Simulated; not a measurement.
# PrS2Rb, r2SCAN with spin-orbit coupling: a self-consistent calculation at fixed positions

Program: an electronic-structure code (development build), plane waves with its own PAW datasets. The cell is a known structure type with other elements put in, then strained and with its atoms displaced. It was generated, and needn't be a real material.

## Input

Lengths are in Å, energies in eV and positions fractional. Keys for the starting density, mixing and convergence are left out.

```yaml
crystal:
  lattice:
    - [2.226334, 3.725327, -0.035269]
    - [-2.198506, 3.70926, -0.048992]
    - [-2.182812, 1.142542, 7.90995]
  atoms:
    - { symbol: Pr, position: [0.521898, 0.990599, 0.510678], spin: 2, spin_axis: [-0.14024, -0.49131, -0.85962] }
    - { symbol: S, position: [0.23761, 0.544025, 0.690191] }
    - { symbol: S, position: [0.755707, 0.471773, 0.303338] }
    - { symbol: Rb, position: [0.985522, 0.0205, 0.002309] }
kpoints:
  mp_grid: { grid: [5, 5, 3], shift: [0.0, 0.5, 0.5] }
magnetization:
  noncollinear: true
  spin_orbit: true
scf:
  occupations: { method: fermi_dirac }
hamiltonian:
  pseudopotentials: { kind: paw_fr }
  xc: r2scan
basis:
  ecutwfc: 500
```

## Result

- Free energy: -12026.7962 eV per cell, -3006.6991 eV per atom (its zero depends on the PAW datasets)
- Energy extrapolated to zero smearing: -12026.7929 eV per cell
- Valence electrons: 34
- k-points at the start of the run: 75
- Spin: spinor wavefunctions
- Total spin moment of the cell: about (-0.3, -1.0, -1.7) μB

Electrons near each atom are the smooth valence density's integral over a sphere (radii in Å: Pr 1.40, S 1.32, Rb 1.40). The spheres may overlap, only waves up to 11 Å⁻¹ are summed, and the values aren't ionic charges. The spin moments are the program's own, under a smooth weight round each atom that overlaps its neighbours', so an atom can show some of a neighbour's spin and they needn't add up to the total.

| Atom | Electrons | Spin moment (x, y, z), μB |
|---|---|---|
| Pr 1 | 10.26 | -0.27, -0.93, -1.63 |
| S 2 | 5.35 | 0.00, 0.01, 0.03 |
| S 3 | 5.30 | 0.01, 0.02, 0.03 |
| Rb 4 | 7.46 | 0.00, 0.00, 0.00 |

Long-wave Fourier components of the smooth valence density, as the integral over the cell of the density times exp(-iG·r), in electrons:

| h k l | d, Å | Re | Im |
|---|---|---|---|
| 0 0 1 | 7.929 | -7.19 | 0.51 |
| 0 0 2 | 3.965 | 7.10 | -1.42 |
| 1 0 0 | 3.763 | -1.44 | 1.48 |
| 0 1 1 | 3.733 | -0.98 | -0.73 |
| 1 1 0 | 3.685 | -0.58 | 0.33 |
| 1 0 -1 | 3.639 | 5.29 | 0.03 |
| 0 1 0 | 3.629 | 5.13 | 0.10 |
| 1 1 1 | 3.525 | 4.97 | -1.20 |
| 1 0 1 | 3.202 | 16.0 | -0.66 |
| 1 1 -1 | 3.184 | 15.7 | -0.43 |
| 0 1 2 | 3.172 | 15.7 | -1.20 |
| 0 1 -1 | 2.989 | 1.52 | -1.39 |
| 1 0 -2 | 2.985 | 1.77 | 0.46 |
| 1 1 2 | 2.897 | 1.34 | 0.91 |

This state isn't known to be the ground state. An open f shell has many self-consistent states, and a run often ends in a higher one.
